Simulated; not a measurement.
# Os2Ge2La, PBE: a self-consistent calculation at fixed positions

Program: an electronic-structure code (development build), plane waves with its own PAW datasets. The cell is a known structure type with other elements put in, then strained and with its atoms displaced. It was generated, and needn't be a real material.

## Input

Lengths are in Å, energies in eV and positions fractional. Keys for the starting density, mixing and convergence are left out.

```yaml
crystal:
  lattice:
    - [0.047934, 4.184155, -0.081291]
    - [4.136436, 0.047934, 0.016359]
    - [2.07259, 2.213421, -5.054786]
  atoms:
    - { symbol: Os, position: [0.759429, 0.214346, 0.499712] }
    - { symbol: Os, position: [0.179526, 0.751654, 0.514162] }
    - { symbol: Ge, position: [0.36184, 0.372259, 0.323553] }
    - { symbol: Ge, position: [0.579972, 0.625123, 0.80301] }
    - { symbol: La, position: [0.054613, 0.033287, 0.969229] }
kpoints:
  mp_grid: { grid: [5, 5, 4], shift: [0.5, 0.0, 0.0] }
magnetization:
  spin_polarized: false
scf:
  occupations: { method: fermi_dirac }
  lower_state_search: "off"
hamiltonian:
  pseudopotentials: { kind: paw }
  xc: pbe
basis:
  ecutwfc: 420
```

## Result

- Free energy: -37608.5111 eV per cell, -7521.7022 eV per atom (its zero depends on the PAW datasets)
- Energy extrapolated to zero smearing: -37608.4676 eV per cell
- Valence electrons: 71
- k-points at the start of the run: 51
- Spin: not polarised

Electrons near each atom are the smooth valence density's integral over a sphere (radii in Å: Os 1.40, Ge 1.40, La 1.40). The spheres may overlap, only waves up to 11 Å⁻¹ are summed, and the values aren't ionic charges.

| Atom | Electrons |
|---|---|
| Os 1 | 15.28 |
| Os 2 | 15.32 |
| Ge 3 | 14.21 |
| Ge 4 | 13.60 |
| La 5 | 8.36 |

Long-wave Fourier components of the smooth valence density, as its integral over the cell times exp(-iG·r), in electrons:

| h k l | d, Å | Re | Im |
|---|---|---|---|
| 0 0 1 | 5.019 | -20.0 | 3.17 |
| 1 0 1 | 3.914 | -11.3 | 1.12 |
| 0 1 0 | 3.835 | -7.11 | -1.04 |
| 0 1 1 | 3.812 | -11.4 | 5.18 |
| 1 0 0 | 3.807 | -5.78 | -3.97 |
| 1 1 1 | 2.975 | 4.88 | -9.93 |
| 1 -1 0 | 2.906 | 5.97 | 1.39 |
| 1 0 2 | 2.664 | 18.3 | -8.40 |
| 0 1 -1 | 2.612 | 14.0 | 3.98 |
| 0 1 2 | 2.591 | 15.9 | -9.28 |
| 1 1 2 | 2.584 | 14.8 | 4.98 |
| 1 0 -1 | 2.564 | 8.17 | 4.03 |
| 1 -1 1 | 2.552 | 14.2 | 1.40 |
| 1 1 0 | 2.535 | 18.1 | 3.26 |

This state isn't known to be the ground state.
